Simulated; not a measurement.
# Ti2O6La2, PBE +U: a self-consistent calculation at fixed positions

Program: an electronic-structure code (development build), plane waves with its own PAW datasets. The cell is a known structure type with other elements put in, at an estimated volume. It was generated, and needn't be a real material.

## Input

Lengths are in Å, energies in eV and positions fractional. Keys for the starting density, mixing and convergence are left out.

```yaml
crystal:
  lattice:
    - [4.1038095, 0.0, 0.0]
    - [0.0, 4.1038095, 0.0]
    - [0.0, 0.0, 8.20761899]
  atoms:
    - { symbol: Ti, position: [0.0, 0.0, 0.0], spin: 1.0 }
    - { symbol: Ti, position: [0.0, 0.0, 0.5], spin: -1.0 }
    - { symbol: O, position: [0.5, 0.0, 0.0] }
    - { symbol: O, position: [0.5, 0.0, 0.5] }
    - { symbol: O, position: [0.0, 0.5, 0.0] }
    - { symbol: O, position: [0.0, 0.5, 0.5] }
    - { symbol: O, position: [0.0, 0.0, 0.25] }
    - { symbol: O, position: [0.0, 0.0, 0.75] }
    - { symbol: La, position: [0.5, 0.5, 0.25] }
    - { symbol: La, position: [0.5, 0.5, 0.75] }
kpoints:
  mp_grid: { grid: [5, 5, 3], shift: [0.0, 0.0, 0.5] }
magnetization:
  spin_polarized: true
scf:
  occupations: { method: gaussian, width: 0.0793 }
hamiltonian:
  pseudopotentials: { kind: paw }
  xc: pbe
  hubbard:
    projectors: all-electron-ortho-atomic
    sites: [{ species: Ti, l: d, u_eff: 2.57 }]
basis:
  ecutwfc: 420
```

## Result

- Free energy: -20915.8352 eV per cell, -2091.5835 eV per atom (its zero depends on the PAW datasets)
- Energy extrapolated to zero smearing: -20915.8315 eV per cell
- Valence electrons: 82
- k-points at the start of the run: 38 (the crystal's symmetry wasn't imposed)
- Spin: collinear
- Total spin moment of the cell: about 0.0 μB

Electrons near each atom are the smooth valence density's integral over a sphere (radii in Å: Ti 1.40, O 0.95, La 1.40). The spheres may overlap, only waves up to 11 Å⁻¹ are summed, and the values aren't ionic charges. The spin moments are the program's own, from other spheres that don't overlap.

| Atom | Electrons | Spin moment, μB |
|---|---|---|
| Ti 1 | 11.44 | 0.60 |
| Ti 2 | 11.44 | -0.60 |
| O 3 | 5.67 | -0.01 |
| O 4 | 5.67 | 0.01 |
| O 5 | 5.67 | -0.01 |
| O 6 | 5.67 | 0.01 |
| O 7 | 5.67 | 0.00 |
| O 8 | 5.67 | 0.00 |
| La 9 | 8.02 | 0.00 |
| La 10 | 8.02 | 0.00 |

Long-wave Fourier components of the smooth valence density, as the integral over the cell of the density times exp(-iG·r), in electrons:

| h k l | d, Å | Re | Im |
|---|---|---|---|
| 0 1 0 | 4.104 | 16.1 | 0.00 |
| 1 0 0 | 4.104 | 16.1 | 0.00 |
| 0 0 2 | 4.104 | 16.0 | 0.00 |
| 1 1 0 | 2.902 | 12.7 | 0.00 |
| 1 -1 0 | 2.902 | 12.7 | 0.00 |
| 0 1 2 | 2.902 | 12.7 | 0.00 |
| 0 1 -2 | 2.902 | 12.7 | 0.00 |
| 1 0 2 | 2.902 | 12.7 | 0.00 |
| 1 0 -2 | 2.902 | 12.7 | 0.00 |
| 1 1 1 | 2.736 | -0.15 | 0.00 |
| 1 1 -1 | 2.736 | -0.15 | 0.00 |
| 1 -1 1 | 2.736 | 0.15 | 0.00 |
| 1 -1 -1 | 2.736 | 0.15 | 0.00 |
| 1 1 2 | 2.369 | -15.6 | 0.00 |

This state isn't known to be the ground state.
